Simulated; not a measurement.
# PbCsCl3, PBE: a self-consistent calculation at fixed positions

Program: an electronic-structure code (development build), plane waves with its own PAW datasets. The cell is a known structure type with other elements put in, at an estimated volume. It was generated, and needn't be a real material.

## Input

Lengths are in Å, energies in eV and positions fractional. Keys for the starting density, mixing and convergence are left out.

```yaml
crystal:
  lattice:
    - [5.533012, 0.0, 0.0]
    - [0.0, 5.533012, 0.0]
    - [0.0, 0.0, 5.533012]
  atoms:
    - { symbol: Pb, position: [0.5, 0.5, 0.5] }
    - { symbol: Cs, position: [0.0, 0.0, 0.0] }
    - { symbol: Cl, position: [0.0, 0.5, 0.5] }
    - { symbol: Cl, position: [0.5, 0.0, 0.5] }
    - { symbol: Cl, position: [0.5, 0.5, 0.0] }
kpoints:
  mp_grid: { grid: [3, 3, 3], shift: [0.0, 0.0, 0.0] }
magnetization:
  spin_polarized: false
scf:
  occupations: { method: fermi_dirac }
  lower_state_search: "off"
hamiltonian:
  pseudopotentials: { kind: paw }
  xc: pbe
basis:
  ecutwfc: 420
```

## Result

- Free energy: -20823.2854 eV per cell, -4164.6571 eV per atom (its zero depends on the PAW datasets)
- Energy extrapolated to zero smearing: -20823.2854 eV per cell
- Valence electrons: 44
- k-points at the start of the run: 4
- Spin: not polarised

Electrons near each atom are the smooth valence density's integral over a sphere (radii in Å: Pb 1.40, Cs 1.40, Cl 1.28). The spheres may overlap, only waves up to 11 Å⁻¹ are summed, and the values aren't ionic charges.

| Atom | Electrons |
|---|---|
| Pb 1 | 11.90 |
| Cs 2 | 6.67 |
| Cl 3 | 6.22 |
| Cl 4 | 6.22 |
| Cl 5 | 6.22 |

Long-wave Fourier components of the smooth valence density, as its integral over the cell times exp(-iG·r), in electrons:

| h k l | d, Å | Re | Im |
|---|---|---|---|
| 0 0 1 | 5.533 | -10.8 | 0.00 |
| 0 1 0 | 5.533 | -10.8 | 0.00 |
| 1 0 0 | 5.533 | -10.8 | 0.00 |
| 0 1 1 | 3.912 | 9.04 | 0.00 |
| 0 1 -1 | 3.912 | 9.04 | 0.00 |
| 1 0 1 | 3.912 | 9.04 | 0.00 |
| 1 0 -1 | 3.912 | 9.04 | 0.00 |
| 1 1 0 | 3.912 | 9.04 | 0.00 |
| 1 -1 0 | 3.912 | 9.04 | 0.00 |
| 1 1 1 | 3.195 | 7.00 | 0.00 |
| 1 1 -1 | 3.195 | 7.00 | 0.00 |
| 1 -1 1 | 3.195 | 7.00 | 0.00 |
| 1 -1 -1 | 3.195 | 7.00 | 0.00 |
| 0 0 2 | 2.767 | 18.7 | 0.00 |

This state isn't known to be the ground state.
